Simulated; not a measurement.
# Ir4Nd4Si4, PBE: a self-consistent calculation at fixed positions

Program: an electronic-structure code (development build), plane waves with its own PAW datasets. The cell is a known structure type with other elements put in, then strained and with its atoms displaced. It was generated, and needn't be a real material.

## Input

Lengths are in Å, energies in eV and positions fractional. Keys for the starting density, mixing and convergence are left out.

```yaml
crystal:
  lattice:
    - [6.782887, -0.113663, 0.02378]
    - [-0.07068, 4.211252, -0.039859]
    - [0.026595, -0.071687, 8.002184]
  atoms:
    - { symbol: Ir, position: [0.338388, 0.23948, 0.439495] }
    - { symbol: Ir, position: [0.158793, 0.741954, 0.941763] }
    - { symbol: Ir, position: [0.835899, 0.253038, 0.062791] }
    - { symbol: Ir, position: [0.648339, 0.73632, 0.569426] }
    - { symbol: Nd, position: [0.989597, 0.262875, 0.675279] }
    - { symbol: Nd, position: [0.505746, 0.765742, 0.181298] }
    - { symbol: Nd, position: [0.489899, 0.25587, 0.816055] }
    - { symbol: Nd, position: [0.006492, 0.768662, 0.319372] }
    - { symbol: Si, position: [0.207532, 0.265091, 0.113036] }
    - { symbol: Si, position: [0.282743, 0.759778, 0.621748] }
    - { symbol: Si, position: [0.711848, 0.249567, 0.385539] }
    - { symbol: Si, position: [0.798251, 0.742208, 0.884711] }
kpoints:
  mp_grid: { grid: [3, 4, 3], shift: [0.5, 0.0, 0.0] }
magnetization:
  spin_polarized: false
scf:
  occupations: { method: fermi_dirac }
  lower_state_search: "off"
hamiltonian:
  pseudopotentials: { kind: paw }
  xc: pbe
basis:
  ecutwfc: 420
```

## Result

- Free energy: -79612.9582 eV per cell, -6634.4132 eV per atom (its zero depends on the PAW datasets)
- Energy extrapolated to zero smearing: -79611.9603 eV per cell
- Valence electrons: 140
- k-points at the start of the run: 19
- Spin: not polarised

Electrons near each atom are the smooth valence density's integral over a sphere (radii in Å: Ir 1.40, Nd 1.40, Si 1.40). The spheres may overlap, only waves up to 11 Å⁻¹ are summed, and the values aren't ionic charges.

| Atom | Electrons |
|---|---|
| Ir 1 | 15.95 |
| Ir 2 | 16.00 |
| Ir 3 | 15.96 |
| Ir 4 | 15.95 |
| Nd 5 | 11.65 |
| Nd 6 | 11.63 |
| Nd 7 | 11.64 |
| Nd 8 | 11.63 |
| Si 9 | 3.57 |
| Si 10 | 3.59 |
| Si 11 | 3.53 |
| Si 12 | 3.58 |

Long-wave Fourier components of the smooth valence density, as the integral over the cell of the density times exp(-iG·r), in electrons:

| h k l | d, Å | Re | Im |
|---|---|---|---|
| 0 0 1 | 8.001 | -0.21 | 0.45 |
| 1 0 0 | 6.780 | -0.65 | -0.53 |
| 1 0 1 | 5.189 | 12.2 | -0.35 |
| 1 0 -1 | 5.156 | 12.7 | 1.58 |
| 0 1 0 | 4.209 | -0.42 | -0.12 |
| 0 0 2 | 4.000 | 13.4 | -2.06 |
| 0 1 -1 | 3.753 | -7.68 | 4.11 |
| 0 1 1 | 3.697 | 6.07 | -2.44 |
| 1 -1 0 | 3.631 | -1.25 | -0.88 |
| 1 1 0 | 3.523 | 0.14 | -1.55 |
| 1 0 2 | 3.455 | 22.9 | -0.30 |
| 1 0 -2 | 3.436 | -21.3 | -2.13 |
| 2 0 0 | 3.390 | 6.81 | -0.23 |
| 1 -1 1 | 3.330 | -30.2 | 1.15 |

This state isn't known to be the ground state. Spin polarisation was switched off, and a magnetic state may lie much lower.
